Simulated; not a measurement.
# Li2Br4Cd2, PBE: a self-consistent calculation at fixed positions

Program: an electronic-structure code (development build), plane waves with its own PAW datasets. The cell is a known structure type with other elements put in, then strained and with its atoms displaced. It was generated, and needn't be a real material.

## Input

Lengths are in Å, energies in eV and positions fractional. Keys for the starting density, mixing and convergence are left out.

```yaml
crystal:
  lattice:
    - [-0.002259, 4.170477, 0.002554]
    - [7.226722, -2.089152, -0.001874]
    - [0.000604, -0.00448, -7.321644]
  atoms:
    - { symbol: Li, position: [0.096802, 0.206151, 0.253285] }
    - { symbol: Li, position: [0.891496, 0.801738, 0.758173] }
    - { symbol: Br, position: [0.012138, 0.007783, 0.003685] }
    - { symbol: Br, position: [0.008543, 0.00475, 0.499579] }
    - { symbol: Br, position: [0.311187, 0.613238, 0.749733] }
    - { symbol: Br, position: [0.709212, 0.394735, 0.248467] }
    - { symbol: Cd, position: [0.634358, 0.258156, 0.757675] }
    - { symbol: Cd, position: [0.35863, 0.742483, 0.247601] }
kpoints:
  mp_grid: { grid: [5, 3, 3], shift: [0.5, 0.5, 0.5] }
magnetization:
  spin_polarized: false
scf:
  occupations: { method: fermi_dirac }
  lower_state_search: "off"
hamiltonian:
  pseudopotentials: { kind: paw }
  xc: pbe
basis:
  ecutwfc: 420
```

## Result

- Free energy: -28057.6289 eV per cell, -3507.2036 eV per atom (its zero depends on the PAW datasets)
- Energy extrapolated to zero smearing: -28057.5609 eV per cell
- Valence electrons: 74
- k-points at the start of the run: 23
- Spin: not polarised

Electrons near each atom are the smooth valence density's integral over a sphere (radii in Å: Li 1.40, Br 1.40, Cd 1.40). The spheres may overlap, only waves up to 11 Å⁻¹ are summed, and the values aren't ionic charges.

| Atom | Electrons |
|---|---|
| Li 1 | 3.06 |
| Li 2 | 2.98 |
| Br 3 | 6.09 |
| Br 4 | 6.08 |
| Br 5 | 6.06 |
| Br 6 | 6.06 |
| Cd 7 | 18.45 |
| Cd 8 | 18.45 |

Long-wave Fourier components of the smooth valence density, as its integral over the cell times exp(-iG·r), in electrons:

| h k l | d, Å | Re | Im |
|---|---|---|---|
| 0 0 1 | 7.322 | 1.28 | -0.18 |
| 0 1 0 | 7.226 | 2.45 | -0.28 |
| 0 1 1 | 5.143 | 22.9 | -0.47 |
| 0 1 -1 | 5.143 | -23.0 | -0.61 |
| 1 -1 0 | 4.008 | -13.9 | -0.42 |
| 1 0 0 | 4.006 | -11.1 | -0.70 |
| 0 0 2 | 3.661 | -34.0 | 1.04 |
| 0 2 0 | 3.613 | -23.9 | -0.40 |
| 1 -1 -1 | 3.518 | -16.2 | -1.30 |
| 1 0 -1 | 3.516 | 17.2 | 1.53 |
| 1 -1 1 | 3.514 | 14.9 | 0.34 |
| 1 0 1 | 3.513 | -18.4 | -0.73 |
| 0 1 2 | 3.266 | 13.6 | -0.46 |
| 0 1 -2 | 3.265 | 10.3 | -0.38 |

This state isn't known to be the ground state.
